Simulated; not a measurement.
# Ta2O5, PBE with spin-orbit coupling: a self-consistent calculation at fixed positions

Program: an electronic-structure code (development build), plane waves with its own PAW datasets. The cell is strained, with displaced atoms. It was generated, and needn't be a real material.

## Input

Lengths are in Å, energies in eV and positions fractional. Keys for the starting density, mixing and convergence are left out.

```yaml
crystal:
  lattice:
    - [2.64657023, 2.40986316, -0.04316585]
    - [2.56579219, -2.32004139, -0.05694664]
    - [1.93026635, 0.01512012, -5.57979938]
  atoms:
    - { symbol: Ta, position: [0.22241916, 0.19724754, 0.72632794] }
    - { symbol: Ta, position: [0.77003921, 0.80158871, 0.26067973] }
    - { symbol: O, position: [0.3736978, 0.02860052, 0.06733659] }
    - { symbol: O, position: [0.93651362, 0.63057482, 0.93598056] }
    - { symbol: O, position: [0.74609986, 0.4111364, 0.70792713] }
    - { symbol: O, position: [0.607354, 0.23044819, 0.32077893] }
    - { symbol: O, position: [0.16885544, 0.77497865, 0.51455353] }
kpoints:
  mp_grid: { grid: [5, 5, 3], shift: [0.0, 0.0, 0.5] }
magnetization:
  noncollinear: true
  spin_orbit: true
scf:
  occupations: { method: fermi_dirac, width: 0.1221 }
hamiltonian:
  pseudopotentials: { kind: paw_fr }
  xc: pbe
basis:
  ecutwfc: 420
```

## Result

- Free energy: -22746.0860 eV per cell, -3249.4409 eV per atom (its zero depends on the PAW datasets)
- Energy extrapolated to zero smearing: -22746.0786 eV per cell
- Valence electrons: 56
- k-points at the start of the run: 38
- Spin: spinor wavefunctions, with every site's spin moment under 0.01 μB

Electrons near each atom are the smooth valence density's integral over a sphere (radii in Å: Ta 1.40, O 0.95). The spheres may overlap, only waves up to 11 Å⁻¹ are summed, and the values aren't ionic charges.

| Atom | Electrons |
|---|---|
| Ta 1 | 11.71 |
| Ta 2 | 12.37 |
| O 3 | 5.75 |
| O 4 | 5.74 |
| O 5 | 5.89 |
| O 6 | 6.12 |
| O 7 | 5.80 |

Long-wave Fourier components of the smooth valence density, as its integral over the cell times exp(-iG·r), in electrons:

| h k l | d, Å | Re | Im |
|---|---|---|---|
| 0 0 1 | 5.542 | -1.26 | 0.66 |
| 1 0 0 | 3.459 | 1.70 | 2.13 |
| 0 1 0 | 3.342 | 3.37 | 0.17 |
| 1 0 1 | 3.312 | 10.4 | 7.62 |
| 0 1 1 | 3.226 | 9.96 | -6.43 |
| 0 0 2 | 2.771 | -7.76 | -0.70 |
| 1 0 -1 | 2.663 | -7.74 | -5.43 |
| 0 1 -1 | 2.599 | -6.08 | 7.32 |
| 1 1 1 | 2.592 | -1.26 | -1.62 |
| 1 0 2 | 2.470 | -2.83 | -7.63 |
| 1 1 0 | 2.446 | -7.57 | 0.58 |
| 0 1 2 | 2.441 | -1.35 | 6.39 |
| 1 -1 0 | 2.364 | -1.59 | -14.5 |
| 1 1 2 | 2.261 | -3.31 | 1.93 |

This state isn't known to be the ground state.
